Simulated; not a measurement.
# Pb2Ag2Br2O5CoCa2, a composed functional: a self-consistent calculation at fixed positions

Program: an electronic-structure code (development build), plane waves with its own PAW datasets. The cell is a stack of two films. It was generated, and needn't be a real material.

## Input

Lengths are in Å, energies in eV and positions fractional. Keys for the starting density, mixing and convergence are left out.

```yaml
crystal:
  lattice:
    - [3.60557, -0.000328, 0.035915]
    - [0.550519, 10.857785, -0.104241]
    - [0.074826, -0.076393, 7.52336]
  atoms:
    - { symbol: Pb, position: [0.115866, 0.168114, 0.433369] }
    - { symbol: Pb, position: [0.620975, 0.382897, 0.147081] }
    - { symbol: Ag, position: [0.103297, 0.623413, 0.436113] }
    - { symbol: Ag, position: [0.612425, 0.934519, 0.13728] }
    - { symbol: Br, position: [0.120269, 0.8711, 0.428981] }
    - { symbol: Br, position: [0.627513, 0.683422, 0.147511] }
    - { symbol: O, position: [0.114312, 0.277622, 0.148766] }
    - { symbol: O, position: [0.608656, 0.27514, 0.432789] }
    - { symbol: Co, position: [0.907177, 0.207617, 0.849471] }
    - { symbol: O, position: [0.359979, 0.197807, 0.643372] }
    - { symbol: O, position: [0.051452, 0.039641, 0.900159] }
    - { symbol: Ca, position: [0.504886, 0.973021, 0.690721] }
    - { symbol: Ca, position: [0.362822, 0.413809, 0.650843] }
    - { symbol: O, position: [0.930205, 0.373035, 0.848841] }
kpoints:
  mp_grid: { grid: [5, 2, 3], shift: [0.5, 0.0, 0.5] }
magnetization:
  spin_polarized: false
scf:
  occupations: { method: fermi_dirac, width: 0.0318 }
  lower_state_search: "off"
hamiltonian:
  pseudopotentials: { kind: paw }
  xc: { exchange: rpbe, correlation: pbe }
basis:
  ecutwfc: 420
```

## Result

- Free energy: -56234.7234 eV per cell, -4016.7660 eV per atom (its zero depends on the PAW datasets)
- Energy extrapolated to zero smearing: -56234.6958 eV per cell
- Valence electrons: 147
- k-points at the start of the run: 16
- Spin: not polarised

Electrons near each atom are the smooth valence density's integral over a sphere (radii in Å: Pb 1.40, Ag 1.40, Br 1.40, O 0.95, Co 1.39, Ca 1.40). The spheres may overlap, only waves up to 11 Å⁻¹ are summed, and the values aren't ionic charges.

| Atom | Electrons |
|---|---|
| Pb 1 | 12.57 |
| Pb 2 | 12.10 |
| Ag 3 | 17.92 |
| Ag 4 | 17.81 |
| Br 5 | 6.19 |
| Br 6 | 6.08 |
| O 7 | 5.64 |
| O 8 | 5.70 |
| Co 9 | 16.79 |
| O 10 | 5.74 |
| O 11 | 5.55 |
| Ca 12 | 8.49 |
| Ca 13 | 8.59 |
| O 14 | 5.66 |

Long-wave Fourier components of the smooth valence density, as its integral over the cell times exp(-iG·r), in electrons:

| h k l | d, Å | Re | Im |
|---|---|---|---|
| 0 1 0 | 10.856 | 9.33 | -31.5 |
| 0 0 1 | 7.521 | -6.64 | -8.90 |
| 0 1 -1 | 6.242 | -10.7 | -13.2 |
| 0 1 1 | 6.125 | 32.1 | -2.34 |
| 0 2 0 | 5.428 | -8.90 | 3.36 |
| 0 2 -1 | 4.444 | -0.19 | 22.7 |
| 0 2 1 | 4.360 | 13.0 | 23.1 |
| 0 0 2 | 3.760 | 2.26 | -0.67 |
| 0 3 0 | 3.619 | 15.9 | 28.8 |
| 1 0 0 | 3.600 | 7.57 | 0.22 |
| 0 1 -2 | 3.576 | -13.0 | 10.7 |
| 0 1 2 | 3.531 | 4.40 | 5.20 |
| 1 1 0 | 3.470 | -3.54 | -2.92 |
| 1 -1 0 | 3.367 | -8.87 | 15.4 |

This state isn't known to be the ground state.
